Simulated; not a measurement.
# Au5Eu, a composed functional: a self-consistent calculation at fixed positions

Program: an electronic-structure code (development build), plane waves with its own PAW datasets. The cell is strained, with displaced atoms. It was generated, and needn't be a real material.

## Input

Lengths are in Å, energies in eV and positions fractional. Keys for the starting density, mixing and convergence are left out.

```yaml
crystal:
  lattice:
    - [5.576652, -0.001301, 0.000266]
    - [-2.789452, 4.831925, 0.000713]
    - [0.000218, 0.000802, 4.570592]
  atoms:
    - { symbol: Au, position: [0.334566, 0.683361, 0.03339] }
    - { symbol: Au, position: [0.658741, 0.334044, 0.00425] }
    - { symbol: Eu, position: [0.999753, 0.001422, 0.024774] }
    - { symbol: Au, position: [0.470187, 0.99232, 0.506169] }
    - { symbol: Au, position: [0.500903, 0.492508, 0.486304] }
    - { symbol: Au, position: [0.995424, 0.504526, 0.534795] }
kpoints:
  mp_grid: { grid: [4, 4, 4], shift: [0.0, 0.0, 0.5] }
magnetization:
  spin_polarized: false
scf:
  occupations: { method: fermi_dirac, width: 0.0101 }
  lower_state_search: "off"
hamiltonian:
  pseudopotentials: { kind: paw }
  xc: { exchange: { b88: 0.78, rpbe: 0.22 }, correlation: pbesol }
basis:
  ecutwfc: 420
```

## Result

- Free energy: -74800.1318 eV per cell, -12466.6886 eV per atom (its zero depends on the PAW datasets)
- Energy extrapolated to zero smearing: -74800.1244 eV per cell
- Valence electrons: 112
- k-points at the start of the run: 32
- Spin: not polarised

Electrons near each atom are the smooth valence density's integral over a sphere (radii in Å: Au 1.40, Eu 1.40). The spheres may overlap, only waves up to 11 Å⁻¹ are summed, and the values aren't ionic charges.

| Atom | Electrons |
|---|---|
| Au 1 | 17.96 |
| Au 2 | 17.95 |
| Eu 3 | 14.67 |
| Au 4 | 17.98 |
| Au 5 | 17.96 |
| Au 6 | 17.95 |

Long-wave Fourier components of the smooth valence density, as the integral over the cell of the density times exp(-iG·r), in electrons:

| h k l | d, Å | Re | Im |
|---|---|---|---|
| 0 1 0 | 4.831 | -16.7 | 1.13 |
| 1 -1 0 | 4.831 | -18.5 | -4.98 |
| 1 0 0 | 4.829 | -18.6 | -2.71 |
| 0 0 1 | 4.571 | -2.47 | -2.99 |
| 0 1 1 | 3.321 | 13.2 | -1.63 |
| 1 -1 -1 | 3.320 | 7.64 | 6.32 |
| 1 -1 1 | 3.320 | 11.7 | -2.26 |
| 1 0 1 | 3.320 | 7.90 | 5.20 |
| 0 1 -1 | 3.320 | 9.30 | 1.48 |
| 1 0 -1 | 3.319 | 11.9 | -1.37 |
| 1 -2 0 | 2.790 | 19.6 | 4.03 |
| 1 1 0 | 2.788 | 20.0 | -2.92 |
| 2 -1 0 | 2.788 | 19.2 | 5.40 |
| 0 2 0 | 2.416 | 24.7 | 2.30 |

This state isn't known to be the ground state. Spin polarisation was switched off, and a magnetic state may lie much lower.
